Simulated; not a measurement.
# Mn3ZnN, B3LYP: a self-consistent calculation at fixed positions

Program: an electronic-structure code (development build), plane waves with its own PAW datasets. The cell matches entry 1009051 of the Crystallography Open Database, at 1.009 times its volume per atom.

## Input

Lengths are in Å, energies in eV and positions fractional. Keys for the starting density, mixing and convergence are left out.

```yaml
crystal:
  lattice:
    - [3.913724, 0.0, 0.0]
    - [0.0, 3.913724, 0.0]
    - [0.0, 0.0, 3.913724]
  atoms:
    - { symbol: Mn, position: [0.0, 0.5, 0.5] }
    - { symbol: Mn, position: [0.5, 0.0, 0.5] }
    - { symbol: Mn, position: [0.5, 0.5, 0.0] }
    - { symbol: Zn, position: [0.0, 0.0, 0.0] }
    - { symbol: "N", position: [0.5, 0.5, 0.5] }
kpoints:
  mp_grid: { grid: [3, 3, 3], shift: [0, 0, 0] }
magnetization:
  spin_polarized: false
scf:
  occupations: { method: fermi_dirac }
hamiltonian:
  pseudopotentials: { kind: paw }
  xc: b3lyp
basis:
  ecutwfc: 420
```

## Result

The hybrid ran on the mesh above. Its free energy and density were then corrected to a 5×5×5 mesh, by adding the change that a BLYP run showed between the two meshes.

- Free energy: -15421.5338 eV per cell, -3084.3068 eV per atom (its zero depends on the PAW datasets)
- Valence electrons: 62
- k-points at the start of the run: 4
- Spin: not polarised

Electrons near each atom are the smooth valence density's integral over a sphere (radii in Å: Mn 1.40, Zn 1.40, N 1.02). The spheres may overlap, only waves up to 11 Å⁻¹ are summed, and the values aren't ionic charges.

| Atom | Electrons |
|---|---|
| Mn 1 | 14.90 |
| Mn 2 | 14.90 |
| Mn 3 | 14.90 |
| Zn 4 | 11.39 |
| N 5 | 5.17 |

Long-wave Fourier components of the smooth valence density, as its integral over the cell times exp(-iG·r), in electrons:

| h k l | d, Å | Re | Im |
|---|---|---|---|
| 0 0 1 | 3.914 | -6.22 | 0.00 |
| 0 1 0 | 3.914 | -6.22 | 0.00 |
| 1 0 0 | 3.914 | -6.22 | 0.00 |
| 0 1 1 | 2.767 | 1.27 | 0.00 |
| 0 1 -1 | 2.767 | 1.27 | 0.00 |
| 1 0 1 | 2.767 | 1.27 | 0.00 |
| 1 0 -1 | 2.767 | 1.27 | 0.00 |
| 1 1 0 | 2.767 | 1.27 | 0.00 |
| 1 -1 0 | 2.767 | 1.27 | 0.00 |
| 1 1 1 | 2.260 | 29.7 | 0.00 |
| 1 1 -1 | 2.260 | 29.7 | 0.00 |
| 1 -1 1 | 2.260 | 29.7 | 0.00 |
| 1 -1 -1 | 2.260 | 29.7 | 0.00 |
| 0 0 2 | 1.957 | 30.3 | 0.00 |

This state isn't known to be the ground state.
